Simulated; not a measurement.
# CsHgCl3, a composed functional: a self-consistent calculation at fixed positions

Program: an electronic-structure code (development build), plane waves with its own PAW datasets. The cell is strained, with displaced atoms. It was generated, and needn't be a real material.

## Input

Lengths are in Å, energies in eV and positions fractional. Keys for the starting density, mixing and convergence are left out.

```yaml
crystal:
  lattice:
    - [5.379932, 0.06781, 0.013058]
    - [0.06781, 5.420016, 0.00582]
    - [0.013058, 0.00582, 5.314606]
  atoms:
    - { symbol: Cs, position: [0.01554, 0.96656, 0.945271] }
    - { symbol: Hg, position: [0.508615, 0.518319, 0.521823] }
    - { symbol: Cl, position: [0.009624, 0.492238, 0.5051] }
    - { symbol: Cl, position: [0.508521, 0.983678, 0.476183] }
    - { symbol: Cl, position: [0.511873, 0.527832, 0.983931] }
kpoints:
  mp_grid: { grid: [4, 4, 4], shift: [0.5, 0.5, 0.5] }
magnetization:
  spin_polarized: false
scf:
  occupations: { method: gaussian, width: 0.0229 }
  lower_state_search: "off"
hamiltonian:
  pseudopotentials: { kind: paw }
  xc: { exchange: r2scan, correlation: pbe }
basis:
  ecutwfc: 500
```

## Result

- Free energy: -22769.4681 eV per cell, -4553.8936 eV per atom (its zero depends on the PAW datasets)
- Energy extrapolated to zero smearing: -22769.4681 eV per cell
- Valence electrons: 50
- k-points at the start of the run: 32
- Spin: not polarised

Electrons near each atom are the smooth valence density's integral over a sphere (radii in Å: Cs 1.40, Hg 1.40, Cl 1.28). The spheres may overlap, only waves up to 11 Å⁻¹ are summed, and the values aren't ionic charges.

| Atom | Electrons |
|---|---|
| Cs 1 | 6.69 |
| Hg 2 | 18.40 |
| Cl 3 | 6.23 |
| Cl 4 | 6.24 |
| Cl 5 | 6.26 |

Long-wave Fourier components of the smooth valence density, as its integral over the cell times exp(-iG·r), in electrons:

| h k l | d, Å | Re | Im |
|---|---|---|---|
| 0 1 0 | 5.419 | -16.5 | 4.54 |
| 1 0 0 | 5.379 | -16.5 | 0.70 |
| 0 0 1 | 5.315 | -16.6 | 4.25 |
| 1 1 0 | 3.866 | 14.0 | -3.32 |
| 0 1 1 | 3.798 | 13.3 | -2.10 |
| 0 1 -1 | 3.790 | 14.4 | 1.60 |
| 1 0 1 | 3.790 | 13.9 | -0.97 |
| 1 0 -1 | 3.771 | 13.7 | -0.62 |
| 1 -1 0 | 3.770 | 14.0 | 1.26 |
| 1 1 1 | 3.134 | 1.76 | 5.37 |
| 1 1 -1 | 3.119 | 1.21 | -1.91 |
| 1 -1 1 | 3.078 | 1.30 | 1.28 |
| 1 -1 -1 | 3.072 | 0.79 | -5.80 |
| 0 2 0 | 2.709 | 22.0 | -1.76 |

This state isn't known to be the ground state.
